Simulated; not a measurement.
# Sm2Cs2Cd2Se6, PBE: a self-consistent calculation at fixed positions

Program: an electronic-structure code (development build), plane waves with its own PAW datasets. The cell is strained, with displaced atoms. It was generated, and needn't be a real material.

## Input

Lengths are in Å, energies in eV and positions fractional. Keys for the starting density, mixing and convergence are left out.

```yaml
crystal:
  lattice:
    - [4.183795, -0.013534, -0.036525]
    - [2.116734, -8.261183, -0.011305]
    - [0.095154, 0.009878, -11.300613]
  atoms:
    - { symbol: Sm, position: [0.015245, 0.991125, 0.994133] }
    - { symbol: Sm, position: [0.997824, 0.013825, 0.503899] }
    - { symbol: Cs, position: [0.737325, 0.505581, 0.749364] }
    - { symbol: Cs, position: [0.2957, 0.474923, 0.251774] }
    - { symbol: Cd, position: [0.456779, 0.080108, 0.750135] }
    - { symbol: Cd, position: [0.504004, 0.912683, 0.244132] }
    - { symbol: Se, position: [0.393798, 0.221664, 0.944168] }
    - { symbol: Se, position: [0.592994, 0.767231, 0.448428] }
    - { symbol: Se, position: [0.659186, 0.745844, 0.050173] }
    - { symbol: Se, position: [0.363046, 0.237028, 0.548195] }
    - { symbol: Se, position: [0.036587, 0.881398, 0.742984] }
    - { symbol: Se, position: [0.945357, 0.112826, 0.239837] }
kpoints:
  mp_grid: { grid: [5, 2, 2], shift: [0.5, 0.5, 0.5] }
magnetization:
  spin_polarized: false
scf:
  occupations: { method: fermi_dirac }
  lower_state_search: "off"
hamiltonian:
  pseudopotentials: { kind: paw }
  xc: pbe
basis:
  ecutwfc: 420
```

## Result

- Free energy: -77160.6781 eV per cell, -6430.0565 eV per atom (its zero depends on the PAW datasets)
- Energy extrapolated to zero smearing: -77159.8667 eV per cell
- Valence electrons: 186
- k-points at the start of the run: 10
- Spin: not polarised

Electrons near each atom are the smooth valence density's integral over a sphere (radii in Å: Sm 1.40, Cs 1.40, Cd 1.40, Se 1.40). The spheres may overlap, only waves up to 11 Å⁻¹ are summed, and the values aren't ionic charges.

| Atom | Electrons |
|---|---|
| Sm 1 | 13.65 |
| Sm 2 | 13.67 |
| Cs 3 | 6.69 |
| Cs 4 | 6.68 |
| Cd 5 | 18.90 |
| Cd 6 | 18.84 |
| Se 7 | 15.10 |
| Se 8 | 15.01 |
| Se 9 | 15.03 |
| Se 10 | 15.08 |
| Se 11 | 15.10 |
| Se 12 | 15.09 |

Long-wave Fourier components of the smooth valence density, as its integral over the cell times exp(-iG·r), in electrons:

| h k l | d, Å | Re | Im |
|---|---|---|---|
| 0 0 1 | 11.299 | 0.71 | 1.14 |
| 0 1 0 | 8.254 | 74.0 | 0.02 |
| 0 1 -1 | 6.671 | -15.6 | 0.04 |
| 0 1 1 | 6.660 | 16.4 | 3.45 |
| 0 0 2 | 5.650 | -4.50 | -2.64 |
| 0 1 -2 | 4.666 | -11.8 | 0.67 |
| 0 1 2 | 4.658 | -9.71 | -1.27 |
| 0 2 0 | 4.127 | -0.48 | -3.23 |
| 1 1 0 | 4.061 | -22.0 | -4.85 |
| 1 0 0 | 4.049 | -22.4 | -2.96 |
| 0 2 -1 | 3.879 | -5.45 | -4.44 |
| 0 2 1 | 3.874 | 7.15 | -1.97 |
| 1 1 1 | 3.842 | -25.0 | 0.05 |
| 1 0 1 | 3.833 | 15.5 | 6.68 |

This state isn't known to be the ground state.
